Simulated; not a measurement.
# Au2CuAs2O8, PBE +U: a self-consistent calculation at fixed positions

Program: an electronic-structure code (development build), plane waves with its own PAW datasets. The cell is a slab in vacuum. It was generated, and needn't be a real material.

## Input

Lengths are in Å, energies in eV and positions fractional. Keys for the starting density, mixing and convergence are left out.

```yaml
crystal:
  lattice:
    - [8.422325, 0.0, 0.0]
    - [-0.312004, 5.503108, 0.0]
    - [0.0, 0.0, 20.30546311]
  atoms:
    - { symbol: Au, position: [0.979853, 0.529689, 0.50494425] }
    - { symbol: Au, position: [0.5639, 0.018717, 0.53234852] }
    - { symbol: Cu, position: [0.469303, 0.48256, 0.42703573], spin: 1.0 }
    - { symbol: As, position: [0.191305, 0.081411, 0.45967417] }
    - { symbol: As, position: [0.381495, 0.488289, 0.58139344] }
    - { symbol: O, position: [0.138829, 0.91672, 0.52487057] }
    - { symbol: O, position: [0.42977, 0.68391, 0.51117329] }
    - { symbol: O, position: [0.08022, 0.32251, 0.42460191] }
    - { symbol: O, position: [0.879845, 0.602006, 0.41860656] }
    - { symbol: O, position: [0.841883, 0.4061, 0.57820232] }
    - { symbol: O, position: [0.736032, 0.18599, 0.4628905] }
    - { symbol: O, position: [0.402016, 0.118967, 0.46465042] }
    - { symbol: O, position: [0.183473, 0.383735, 0.55534087] }
kpoints:
  mp_grid: { grid: [2, 3, 1], shift: [0.0, 0.0, 0.0] }
magnetization:
  spin_polarized: true
scf:
  occupations: { method: fermi_dirac }
hamiltonian:
  pseudopotentials: { kind: paw }
  xc: pbe
  hubbard:
    sites: [{ species: Cu, l: d, u_eff: 1.74 }]
    projectors: all-electron-ortho-atomic
efield:
  axis: 3
  dipole_correction: true
  amplitude: -0.279
basis:
  ecutwfc: 420
```

## Result

- Free energy: -47151.1507 eV per cell, -3627.0116 eV per atom (its zero depends on the PAW datasets)
- Energy extrapolated to zero smearing: -47151.0503 eV per cell
- Valence electrons: 135
- k-points at the start of the run: 4
- Spin: collinear
- Total spin moment of the cell: about 3.6 μB

Electrons near each atom are the smooth valence density's integral over a sphere (radii in Å: Au 1.40, Cu 1.40, As 1.40, O 0.95). The spheres may overlap, only waves up to 11 Å⁻¹ are summed, and the values aren't ionic charges. The spin moments are the program's own, from other spheres that don't overlap.

| Atom | Electrons | Spin moment, μB |
|---|---|---|
| Au 1 | 17.84 | 0.34 |
| Au 2 | 17.73 | 0.15 |
| Cu 3 | 18.02 | 0.00 |
| As 4 | 15.44 | -0.01 |
| As 5 | 14.38 | 0.00 |
| O 6 | 5.67 | -0.01 |
| O 7 | 5.63 | -0.01 |
| O 8 | 5.53 | 0.03 |
| O 9 | 5.30 | 0.82 |
| O 10 | 5.33 | 0.82 |
| O 11 | 5.23 | 1.06 |
| O 12 | 5.68 | 0.02 |
| O 13 | 5.59 | 0.00 |

Eigenvalues of the Hubbard occupation matrices (spin up; spin down):

- Cu 3 3d: 0.95 0.99 0.99 1.00 1.00; 0.96 0.99 0.99 0.99 1.00

Long-wave Fourier components of the smooth valence density, as its integral over the cell times exp(-iG·r), in electrons:

| h k l | d, Å | Re | Im |
|---|---|---|---|
| 0 0 1 | 20.305 | -126 | -2.51 |
| 0 0 2 | 10.153 | 102 | 4.62 |
| 1 0 0 | 8.409 | -13.4 | -20.4 |
| 1 0 1 | 7.769 | 11.7 | 17.1 |
| 1 0 -1 | 7.769 | 11.6 | 20.7 |
| 0 0 3 | 6.769 | -68.5 | -5.90 |
| 1 0 2 | 6.476 | -6.44 | -12.0 |
| 1 0 -2 | 6.476 | -7.31 | -17.8 |
| 0 1 0 | 5.503 | -25.2 | -17.6 |
| 0 1 1 | 5.311 | 18.5 | 16.2 |
| 0 1 -1 | 5.311 | 23.3 | 15.8 |
| 1 0 3 | 5.273 | -1.40 | 6.21 |
| 1 0 -3 | 5.273 | 1.86 | 12.2 |
| 0 0 4 | 5.076 | 33.7 | 5.90 |

This state isn't known to be the ground state.
